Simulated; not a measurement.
# Ca3Zn2Br8, PBE: a self-consistent calculation at fixed positions

Program: an electronic-structure code (development build), plane waves with its own PAW datasets. The cell is a known structure type with other elements put in, then strained and with its atoms displaced. It was generated, and needn't be a real material.

## Input

Lengths are in Å, energies in eV and positions fractional. Keys for the starting density, mixing and convergence are left out.

```yaml
crystal:
  lattice:
    - [-0.004762, 6.818081, -0.020599]
    - [6.042535, -3.413279, -0.139833]
    - [-1.843978, 3.43437, -7.784254]
  atoms:
    - { symbol: Ca, position: [0.016747, 0.997186, 0.987981] }
    - { symbol: Ca, position: [0.79856, 0.196065, 0.608928] }
    - { symbol: Ca, position: [0.191053, 0.806985, 0.404182] }
    - { symbol: Zn, position: [0.597082, 0.405055, 0.217289] }
    - { symbol: Zn, position: [0.403569, 0.58893, 0.777305] }
    - { symbol: Br, position: [0.739055, 0.748154, 0.27682] }
    - { symbol: Br, position: [0.27359, 0.266805, 0.718132] }
    - { symbol: Br, position: [0.674892, 0.294715, 0.954911] }
    - { symbol: Br, position: [0.34299, 0.709179, 0.025732] }
    - { symbol: Br, position: [0.786757, 0.732109, 0.700785] }
    - { symbol: Br, position: [0.75791, 0.277636, 0.296471] }
    - { symbol: Br, position: [0.21065, 0.273777, 0.317365] }
    - { symbol: Br, position: [0.235802, 0.726956, 0.705758] }
kpoints:
  mp_grid: { grid: [3, 3, 3], shift: [0.5, 0.0, 0.5] }
magnetization:
  spin_polarized: false
scf:
  occupations: { method: fermi_dirac, width: 0.0138 }
  lower_state_search: "off"
hamiltonian:
  pseudopotentials: { kind: paw }
  xc: pbe
basis:
  ecutwfc: 420
```

## Result

- Free energy: -34360.3286 eV per cell, -2643.1022 eV per atom (its zero depends on the PAW datasets)
- Energy extrapolated to zero smearing: -34360.3256 eV per cell
- Valence electrons: 110
- k-points at the start of the run: 14
- Spin: not polarised

Electrons near each atom are the smooth valence density's integral over a sphere (radii in Å: Ca 1.40, Zn 1.40, Br 1.40). The spheres may overlap, only waves up to 11 Å⁻¹ are summed, and the values aren't ionic charges.

| Atom | Electrons |
|---|---|
| Ca 1 | 8.41 |
| Ca 2 | 8.44 |
| Ca 3 | 8.40 |
| Zn 4 | 12.72 |
| Zn 5 | 13.12 |
| Br 6 | 6.44 |
| Br 7 | 6.63 |
| Br 8 | 6.42 |
| Br 9 | 6.53 |
| Br 10 | 6.31 |
| Br 11 | 6.35 |
| Br 12 | 6.27 |
| Br 13 | 6.34 |

Long-wave Fourier components of the smooth valence density, as its integral over the cell times exp(-iG·r), in electrons:

| h k l | d, Å | Re | Im |
|---|---|---|---|
| 0 0 1 | 7.817 | 0.78 | 2.30 |
| 0 1 0 | 5.912 | -11.0 | -0.11 |
| 1 -1 1 | 5.735 | -11.0 | -0.38 |
| 1 0 0 | 5.713 | -7.42 | -0.23 |
| 1 0 1 | 5.355 | 6.02 | 0.36 |
| 1 -1 0 | 5.338 | 5.93 | -1.34 |
| 0 1 -1 | 5.267 | 7.98 | 0.48 |
| 0 1 1 | 4.307 | -10.1 | 0.49 |
| 1 -1 2 | 4.136 | -12.6 | 0.16 |
| 1 0 -1 | 4.112 | -15.2 | 0.31 |
| 0 0 2 | 3.909 | -20.5 | 1.59 |
| 1 0 2 | 3.731 | 28.0 | -0.65 |
| 1 -1 -1 | 3.713 | 26.6 | -0.47 |
| 0 1 -2 | 3.622 | 28.0 | -0.12 |

This state isn't known to be the ground state.
